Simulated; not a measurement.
# FeAg2S4, PBE: a self-consistent calculation at fixed positions

Program: an electronic-structure code (development build), plane waves with its own PAW datasets. The cell is a crystal's, with a point defect. It was generated, and needn't be a real material.

## Input

Lengths are in Å, energies in eV and positions fractional. Keys for the starting density, mixing and convergence are left out.

```yaml
crystal:
  lattice:
    - [-0.122306, 5.543718, -0.030226]
    - [5.702888, -0.122306, -0.1555]
    - [2.938747, 2.739563, -5.495523]
  atoms:
    - { symbol: Fe, position: [0.97714, 0.998631, 0.981691] }
    - { symbol: Ag, position: [0.233089, 0.749773, 0.478364] }
    - { symbol: Ag, position: [0.761977, 0.223447, 0.495065] }
    - { symbol: S, position: [0.363142, 0.381696, 0.735947] }
    - { symbol: S, position: [0.603605, 0.141919, 0.249169] }
    - { symbol: S, position: [0.872284, 0.887484, 0.713268] }
    - { symbol: S, position: [0.077408, 0.568133, 0.290879] }
kpoints:
  mp_grid: { grid: [4, 4, 4], shift: [0.5, 0.5, 0.0] }
magnetization:
  spin_polarized: false
scf:
  occupations: { method: fermi_dirac }
  lower_state_search: "off"
hamiltonian:
  pseudopotentials: { kind: paw }
  xc: pbe
basis:
  ecutwfc: 420
```

## Result

- Free energy: -23265.4037 eV per cell, -3323.6291 eV per atom (its zero depends on the PAW datasets)
- Energy extrapolated to zero smearing: -23265.2522 eV per cell
- Valence electrons: 78
- k-points at the start of the run: 32
- Spin: not polarised

Electrons near each atom are the smooth valence density's integral over a sphere (radii in Å: Fe 1.40, Ag 1.40, S 1.32). The spheres may overlap, only waves up to 11 Å⁻¹ are summed, and the values aren't ionic charges.

| Atom | Electrons |
|---|---|
| Fe 1 | 15.11 |
| Ag 2 | 18.25 |
| Ag 3 | 18.65 |
| S 4 | 5.15 |
| S 5 | 5.22 |
| S 6 | 5.42 |
| S 7 | 5.54 |

Long-wave Fourier components of the smooth valence density, as its integral over the cell times exp(-iG·r), in electrons:

| h k l | d, Å | Re | Im |
|---|---|---|---|
| 0 0 1 | 5.396 | -21.3 | -1.11 |
| 0 1 1 | 5.153 | 11.9 | 1.77 |
| 1 0 1 | 4.954 | 8.22 | 3.08 |
| 0 1 0 | 4.924 | 15.2 | -1.40 |
| 1 0 0 | 4.903 | 17.1 | 2.38 |
| 1 -1 0 | 4.060 | -16.3 | 3.91 |
| 1 1 1 | 3.885 | -16.4 | -1.44 |
| 1 -1 -1 | 3.292 | 39.0 | -15.6 |
| 1 1 2 | 3.225 | 38.4 | 0.02 |
| 1 -1 1 | 3.199 | 35.6 | 14.3 |
| 0 1 2 | 3.120 | 11.0 | 2.23 |
| 1 1 0 | 3.086 | 35.2 | 14.5 |
| 1 0 2 | 3.035 | 16.6 | 5.41 |
| 1 0 -1 | 3.000 | 8.90 | 0.50 |

This state isn't known to be the ground state.
